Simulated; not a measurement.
# Ni2Sn2, r2SCAN: a self-consistent calculation at fixed positions

Program: an electronic-structure code (development build), plane waves with its own PAW datasets. The cell is a known structure type with other elements put in, at an estimated volume. It was generated, and needn't be a real material.

## Input

Lengths are in Å, energies in eV and positions fractional. Keys for the starting density, mixing and convergence are left out.

```yaml
crystal:
  lattice:
    - [4.023294, 0.0, 0.0]
    - [2.011647, -5.104142, 0.0]
    - [0.0, 0.0, -3.896254]
  atoms:
    - { symbol: Ni, position: [0.138, 0.724, 0.75] }
    - { symbol: Ni, position: [0.862, 0.276, 0.25] }
    - { symbol: Sn, position: [0.417, 0.166, 0.75] }
    - { symbol: Sn, position: [0.583, 0.834, 0.25] }
kpoints:
  mp_grid: { grid: [5, 4, 5], shift: [0.0, 0.0, 0.5] }
magnetization:
  spin_polarized: false
scf:
  occupations: { method: fermi_dirac, width: 0.0165 }
  lower_state_search: "off"
hamiltonian:
  pseudopotentials: { kind: paw }
  xc: r2scan
basis:
  ecutwfc: 500
```

## Result

- Free energy: -23765.0338 eV per cell, -5941.2585 eV per atom (its zero depends on the PAW datasets)
- Energy extrapolated to zero smearing: -23765.0316 eV per cell
- Valence electrons: 64
- k-points at the start of the run: 33
- Spin: not polarised

Electrons near each atom are the smooth valence density's integral over a sphere (radii in Å: Ni 1.38, Sn 1.40). The spheres may overlap, only waves up to 11 Å⁻¹ are summed, and the values aren't ionic charges.

| Atom | Electrons |
|---|---|
| Ni 1 | 17.25 |
| Ni 2 | 17.25 |
| Sn 3 | 12.39 |
| Sn 4 | 12.39 |

Long-wave Fourier components of the smooth valence density, as the integral over the cell of the density times exp(-iG·r), in electrons:

| h k l | d, Å | Re | Im |
|---|---|---|---|
| 0 1 0 | 5.104 | 6.03 | 0.00 |
| 1 0 0 | 3.743 | 2.65 | 0.00 |
| 1 1 0 | 3.743 | 2.65 | 0.00 |
| 0 1 1 | 3.097 | -12.9 | 0.00 |
| 0 1 -1 | 3.097 | 12.9 | 0.00 |
| 1 0 1 | 2.699 | 27.0 | 0.00 |
| 1 0 -1 | 2.699 | -27.0 | 0.00 |
| 1 1 1 | 2.699 | -27.0 | 0.00 |
| 1 1 -1 | 2.699 | 27.0 | 0.00 |
| 1 2 0 | 2.598 | -21.8 | 0.00 |
| 1 -1 0 | 2.598 | -21.8 | 0.00 |
| 0 2 0 | 2.552 | -30.5 | 0.00 |
| 1 2 1 | 2.162 | -23.1 | 0.00 |
| 1 2 -1 | 2.162 | 23.1 | 0.00 |

This state isn't known to be the ground state. Spin polarisation was switched off, and a magnetic state may lie much lower.
